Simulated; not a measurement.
# Gd3Zn11, a composed functional: a self-consistent calculation at fixed positions

Program: an electronic-structure code (development build), plane waves with its own PAW datasets. The cell is strained, with displaced atoms. It was generated, and needn't be a real material.

## Input

Lengths are in Å, energies in eV and positions fractional. Keys for the starting density, mixing and convergence are left out.

```yaml
crystal:
  lattice:
    - [-2.1853, 6.675023, 4.576234]
    - [4.419039, 0.055646, -0.05798]
    - [2.349647, 6.496136, -4.22974]
  atoms:
    - { symbol: Gd, position: [0.003064, 0.006244, 0.002512] }
    - { symbol: Zn, position: [0.495959, 0.494274, 0.512986] }
    - { symbol: Gd, position: [0.2992, 0.006874, 0.298824] }
    - { symbol: Gd, position: [0.709379, 0.983981, 0.712202] }
    - { symbol: Zn, position: [0.422012, 0.293026, 0.846908] }
    - { symbol: Zn, position: [0.154648, 0.27717, 0.583395] }
    - { symbol: Zn, position: [0.574791, 0.717534, 0.158887] }
    - { symbol: Zn, position: [0.848938, 0.716245, 0.42028] }
    - { symbol: Zn, position: [0.695728, 0.356243, 0.979368] }
    - { symbol: Zn, position: [0.012349, 0.357918, 0.305908] }
    - { symbol: Zn, position: [0.301374, 0.651925, 0.020363] }
    - { symbol: Zn, position: [0.984604, 0.644464, 0.690176] }
    - { symbol: Zn, position: [0.68508, 0.198035, 0.304081] }
    - { symbol: Zn, position: [0.311859, 0.809786, 0.685925] }
kpoints:
  mp_grid: { grid: [3, 5, 3], shift: [0.5, 0.0, 0.0] }
magnetization:
  spin_polarized: false
scf:
  occupations: { method: fermi_dirac, width: 0.012 }
  lower_state_search: "off"
hamiltonian:
  pseudopotentials: { kind: paw }
  xc: { exchange: { rpbe: 0.14, b88: 0.86 }, correlation: lda }
basis:
  ecutwfc: 420
```

## Result

- Free energy: -65251.8948 eV per cell, -4660.8496 eV per atom (its zero depends on the PAW datasets)
- Energy extrapolated to zero smearing: -65251.8910 eV per cell
- Valence electrons: 186
- k-points at the start of the run: 23
- Spin: not polarised

Electrons near each atom are the smooth valence density's integral over a sphere (radii in Å: Gd 1.40, Zn 1.40). The spheres may overlap, only waves up to 11 Å⁻¹ are summed, and the values aren't ionic charges.

| Atom | Electrons |
|---|---|
| Gd 1 | 15.86 |
| Zn 2 | 11.41 |
| Gd 3 | 15.97 |
| Gd 4 | 15.97 |
| Zn 5 | 11.44 |
| Zn 6 | 11.40 |
| Zn 7 | 11.41 |
| Zn 8 | 11.37 |
| Zn 9 | 11.49 |
| Zn 10 | 11.45 |
| Zn 11 | 11.45 |
| Zn 12 | 11.48 |
| Zn 13 | 11.29 |
| Zn 14 | 11.34 |

Long-wave Fourier components of the smooth valence density, as its integral over the cell times exp(-iG·r), in electrons:

| h k l | d, Å | Re | Im |
|---|---|---|---|
| 1 0 0 | 7.464 | -4.79 | -0.64 |
| 0 0 1 | 7.104 | -4.63 | 0.62 |
| 1 0 1 | 6.577 | -2.08 | 1.15 |
| 1 0 -1 | 4.368 | -8.77 | 1.02 |
| 0 1 1 | 4.220 | 0.74 | -1.65 |
| 1 -1 0 | 4.154 | 2.60 | -0.67 |
| 2 0 1 | 4.006 | -1.54 | -3.61 |
| 1 -1 -1 | 3.986 | 2.70 | -1.46 |
| 0 1 0 | 3.899 | 3.47 | 0.19 |
| 1 0 2 | 3.837 | -1.71 | -2.28 |
| 2 0 0 | 3.732 | -4.26 | 1.33 |
| 0 0 2 | 3.552 | -6.37 | -1.58 |
| 1 1 1 | 3.425 | 1.38 | 0.32 |
| 2 -1 0 | 3.410 | -0.17 | 0.79 |

A later search on this cell and these settings reached a state 1.1 meV per atom lower, so the state above isn't the ground state.
